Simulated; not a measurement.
# IrRb2F6, PBE: a self-consistent calculation at fixed positions

Program: an electronic-structure code (development build), plane waves with its own PAW datasets. The cell is a slab in vacuum. It was generated, and needn't be a real material.

## Input

Lengths are in Å, energies in eV and positions fractional. Keys for the starting density, mixing and convergence are left out.

```yaml
crystal:
  lattice:
    - [6.162776, 0.0, 0.0]
    - [-0.000691, -4.947958, 0.0]
    - [0.0, 0.0, 13.979405]
  atoms:
    - { symbol: Ir, position: [0.251647, 0.500806, 0.192258] }
    - { symbol: Rb, position: [0.750667, 0.197417, 0.06246] }
    - { symbol: Rb, position: [0.748483, 0.79455, 0.31814] }
    - { symbol: F, position: [0.486939, 0.272088, 0.246127] }
    - { symbol: F, position: [0.017196, 0.281871, 0.249407] }
    - { symbol: F, position: [0.261402, 0.278787, 0.069855] }
    - { symbol: F, position: [0.489442, 0.733474, 0.130215] }
    - { symbol: F, position: [0.01705, 0.718777, 0.129881] }
    - { symbol: F, position: [0.251519, 0.711489, 0.310774] }
kpoints:
  mp_grid: { grid: [3, 4, 1], shift: [0.5, 0.0, 0.0] }
magnetization:
  spin_polarized: true
scf:
  occupations: { method: fermi_dirac }
hamiltonian:
  pseudopotentials: { kind: paw }
  xc: pbe
basis:
  ecutwfc: 420
```

## Result

- Free energy: -23322.4620 eV per cell, -2591.3847 eV per atom (its zero depends on the PAW datasets)
- Energy extrapolated to zero smearing: -23322.3671 eV per cell
- Valence electrons: 77
- k-points at the start of the run: 7
- Spin: collinear
- Total spin moment of the cell: about 1.0 μB

Electrons near each atom are the smooth valence density's integral over a sphere (radii in Å: Ir 1.40, Rb 1.40, F 0.96). The spheres may overlap, only waves up to 11 Å⁻¹ are summed, and the values aren't ionic charges. The spin moments are the program's own, from other spheres that don't overlap.

| Atom | Electrons | Spin moment, μB |
|---|---|---|
| Ir 1 | 16.10 | 0.48 |
| Rb 2 | 7.43 | 0.00 |
| Rb 3 | 7.42 | 0.00 |
| F 4 | 6.68 | 0.04 |
| F 5 | 6.68 | 0.03 |
| F 6 | 6.65 | 0.05 |
| F 7 | 6.65 | 0.03 |
| F 8 | 6.67 | 0.04 |
| F 9 | 6.68 | 0.05 |

Long-wave Fourier components of the smooth valence density, as its integral over the cell times exp(-iG·r), in electrons:

| h k l | d, Å | Re | Im |
|---|---|---|---|
| 0 0 1 | 13.979 | 23.7 | -60.0 |
| 0 0 2 | 6.990 | -25.9 | -24.1 |
| 1 0 0 | 6.163 | -0.79 | -16.3 |
| 1 0 1 | 5.639 | -15.9 | -5.34 |
| 1 0 -1 | 5.639 | 14.8 | -6.34 |
| 0 1 0 | 4.948 | -16.3 | 0.12 |
| 0 1 1 | 4.664 | -2.33 | 7.90 |
| 0 1 -1 | 4.664 | -8.20 | -22.7 |
| 0 0 3 | 4.660 | -6.01 | 3.03 |
| 1 0 2 | 4.623 | -10.5 | 12.3 |
| 1 0 -2 | 4.623 | 10.3 | 11.1 |
| 0 1 2 | 4.038 | 7.05 | 5.41 |
| 0 1 -2 | 4.038 | 16.6 | -13.7 |
| 1 -1 0 | 3.858 | -0.52 | 17.6 |

This state isn't known to be the ground state.
